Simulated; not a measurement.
# Ta5Ge4, PBE: a self-consistent calculation at fixed positions

Program: an electronic-structure code (development build), plane waves with its own PAW datasets. The cell is a known structure type with other elements put in, at an estimated volume. It was generated, and needn't be a real material.

## Input

Lengths are in Å, energies in eV and positions fractional. Keys for the starting density, mixing and convergence are left out.

```yaml
crystal:
  lattice:
    - [0.0, 0.0, 3.363361]
    - [4.804136, -4.804136, 1.68168]
    - [4.804136, 4.804136, -1.68168]
  atoms:
    - { symbol: Ta, position: [0.0, 0.0, 0.0] }
    - { symbol: Ge, position: [0.284, 0.7678, 0.3358] }
    - { symbol: Ge, position: [0.0518, 0.6642, 0.7678] }
    - { symbol: Ge, position: [0.716, 0.2322, 0.6642] }
    - { symbol: Ge, position: [0.9482, 0.3358, 0.2322] }
    - { symbol: Ta, position: [0.3682, 0.9368, 0.6732] }
    - { symbol: Ta, position: [0.305, 0.3268, 0.9368] }
    - { symbol: Ta, position: [0.6318, 0.0632, 0.3268] }
    - { symbol: Ta, position: [0.695, 0.6732, 0.0632] }
kpoints:
  mp_grid: { grid: [6, 3, 3], shift: [0.5, 0.0, 0.0] }
magnetization:
  spin_polarized: false
scf:
  occupations: { method: fermi_dirac }
  lower_state_search: "off"
hamiltonian:
  pseudopotentials: { kind: paw }
  xc: pbe
basis:
  ecutwfc: 420
```

## Result

- Free energy: -66841.1154 eV per cell, -7426.7906 eV per atom (its zero depends on the PAW datasets)
- Energy extrapolated to zero smearing: -66841.0089 eV per cell
- Valence electrons: 121
- k-points at the start of the run: 27
- Spin: not polarised

Electrons near each atom are the smooth valence density's integral over a sphere (radii in Å: Ta 1.40, Ge 1.40). The spheres may overlap, only waves up to 11 Å⁻¹ are summed, and the values aren't ionic charges.

| Atom | Electrons |
|---|---|
| Ta 1 | 11.63 |
| Ge 2 | 13.40 |
| Ge 3 | 13.40 |
| Ge 4 | 13.40 |
| Ge 5 | 13.40 |
| Ta 6 | 11.53 |
| Ta 7 | 11.53 |
| Ta 8 | 11.53 |
| Ta 9 | 11.53 |

Long-wave Fourier components of the smooth valence density, as its integral over the cell times exp(-iG·r), in electrons:

| h k l | d, Å | Re | Im |
|---|---|---|---|
| 0 0 1 | 6.794 | 11.2 | 0.00 |
| 0 1 0 | 6.794 | 11.2 | 0.00 |
| 0 1 -1 | 4.804 | -9.58 | 0.00 |
| 0 1 1 | 4.804 | -9.58 | 0.00 |
| 0 0 2 | 3.397 | -20.4 | 0.00 |
| 0 2 0 | 3.397 | -20.4 | 0.00 |
| 1 0 -1 | 3.175 | 7.47 | 0.00 |
| 1 1 0 | 3.175 | 7.47 | 0.00 |
| 1 1 -1 | 3.175 | 7.47 | 0.00 |
| 1 0 0 | 3.175 | 7.47 | 0.00 |
| 0 1 -2 | 3.038 | 12.2 | 0.00 |
| 0 1 2 | 3.038 | -4.07 | 0.00 |
| 0 2 1 | 3.038 | 12.2 | 0.00 |
| 0 2 -1 | 3.038 | -4.07 | 0.00 |

This state isn't known to be the ground state.
